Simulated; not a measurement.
# NbO3K, PBE: a self-consistent calculation at fixed positions

Program: an electronic-structure code (development build), plane waves with its own PAW datasets. The cell is disordered. It was generated, and needn't be a real material.

## Input

Lengths are in Å, energies in eV and positions fractional. Keys for the starting density, mixing and convergence are left out.

```yaml
crystal:
  lattice:
    - [4.289239, 0.634329, 0.065144]
    - [0.107713, 4.268559, 0.331815]
    - [-0.046125, -0.300786, 3.568585]
  atoms:
    - { symbol: Nb, position: [0.609863, 0.035008, 0.091814] }
    - { symbol: O, position: [0.431348, 0.627652, 0.316211] }
    - { symbol: K, position: [0.058993, 0.452015, 0.743649] }
    - { symbol: O, position: [0.085148, 0.820902, 0.241115] }
    - { symbol: O, position: [0.58184, 0.323278, 0.587286] }
kpoints:
  mp_grid: { grid: [4, 4, 5], shift: [0.5, 0.0, 0.0] }
magnetization:
  spin_polarized: false
scf:
  occupations: { method: fermi_dirac }
  lower_state_search: "off"
hamiltonian:
  pseudopotentials: { kind: paw }
  xc: pbe
basis:
  ecutwfc: 420
```

## Result

- Free energy: -7786.0359 eV per cell, -1557.2072 eV per atom (its zero depends on the PAW datasets)
- Energy extrapolated to zero smearing: -7785.9592 eV per cell
- Valence electrons: 40
- k-points at the start of the run: 40
- Spin: not polarised

Electrons near each atom are the smooth valence density's integral over a sphere (radii in Å: Nb 1.40, O 0.95, K 1.40). The spheres may overlap, only waves up to 11 Å⁻¹ are summed, and the values aren't ionic charges.

| Atom | Electrons |
|---|---|
| Nb 1 | 11.27 |
| O 2 | 5.60 |
| K 3 | 8.19 |
| O 4 | 5.61 |
| O 5 | 5.69 |

Long-wave Fourier components of the smooth valence density, as the integral over the cell of the density times exp(-iG·r), in electrons:

| h k l | d, Å | Re | Im |
|---|---|---|---|
| 1 0 0 | 4.272 | -5.53 | 1.19 |
| 0 1 0 | 4.219 | -1.04 | -0.19 |
| 0 0 1 | 3.581 | 0.57 | -5.19 |
| 1 1 0 | 3.298 | 2.06 | 9.91 |
| 1 -1 0 | 2.773 | -8.35 | 1.20 |
| 1 0 -1 | 2.757 | 1.49 | -2.74 |
| 0 1 -1 | 2.737 | -1.25 | 9.10 |
| 1 0 1 | 2.732 | -0.21 | 6.90 |
| 0 1 1 | 2.723 | 16.9 | -6.67 |
| 1 1 -1 | 2.440 | -8.09 | 9.13 |
| 1 1 1 | 2.413 | -4.61 | -4.39 |
| 1 -1 -1 | 2.195 | -3.74 | 4.47 |
| 1 -1 1 | 2.190 | -3.14 | 1.50 |
| 2 0 0 | 2.136 | 8.76 | -9.59 |

This state isn't known to be the ground state.
